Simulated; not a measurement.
# AlH3, B3LYP5: a self-consistent calculation at fixed positions

Program: an electronic-structure code (development build), plane waves with its own PAW datasets. The system is an isolated atom, molecule or cluster in a periodic box.

## Input

Lengths are in Å, energies in eV and positions fractional. Keys for the starting density, mixing and convergence are left out.

```yaml
crystal:
  lattice:
    - [12.11536, 0.0, 0.0]
    - [0.0, 11.28387, 0.0]
    - [0.0, 0.0, 11.780979]
  atoms:
    - { symbol: Al, position: [0.473478726, 0.503014598, 0.506685085] }
    - { symbol: H, position: [0.400300934, 0.429798456, 0.588337248] }
    - { symbol: H, position: [0.599699066, 0.501895935, 0.513280206] }
    - { symbol: H, position: [0.412961137, 0.570201544, 0.411662752] }
kpoints:
  mp_grid: { grid: [1, 1, 1], shift: [0, 0, 0] }
magnetization:
  spin_polarized: false
scf:
  occupations: { method: gaussian, width: 0.0193 }
hamiltonian:
  pseudopotentials: { kind: paw }
  xc: b3lyp5
basis:
  ecutwfc: 420
```

## Result

- Free energy: -586.9497 eV per cell, -146.7374 eV per atom (its zero depends on the PAW datasets)
- Valence electrons: 6
- k-points at the start of the run: 1
- Spin: not polarised

Electrons near each atom are the smooth valence density's integral over a sphere (radii in Å: Al 1.40, H 0.66). The spheres may overlap, only waves up to 11 Å⁻¹ are summed, and the values aren't ionic charges.

| Atom | Electrons |
|---|---|
| Al 1 | 2.42 |
| H 2 | 0.71 |
| H 3 | 0.72 |
| H 4 | 0.71 |

Long-wave Fourier components of the smooth valence density, as its integral over the cell times exp(-iG·r), in electrons:

| h k l | d, Å | Re | Im |
|---|---|---|---|
| 1 0 0 | 12.115 | -5.01 | -0.97 |
| 0 0 1 | 11.781 | -5.30 | 0.18 |
| 0 1 0 | 11.284 | -5.43 | 0.05 |
| 1 0 1 | 8.446 | 4.43 | 0.61 |
| 1 0 -1 | 8.446 | 4.44 | 0.86 |
| 1 1 0 | 8.257 | 4.50 | 0.73 |
| 1 -1 0 | 8.257 | 4.58 | 0.86 |
| 0 1 1 | 8.149 | 5.40 | -0.22 |
| 0 1 -1 | 8.149 | 4.23 | 0.12 |
| 1 1 1 | 6.762 | -4.46 | -0.69 |
| 1 1 -1 | 6.762 | -3.53 | -0.36 |
| 1 -1 1 | 6.762 | -3.57 | -0.24 |
| 1 -1 -1 | 6.762 | -4.55 | -1.06 |
| 2 0 0 | 6.058 | 2.63 | 1.48 |

This state isn't known to be the ground state.
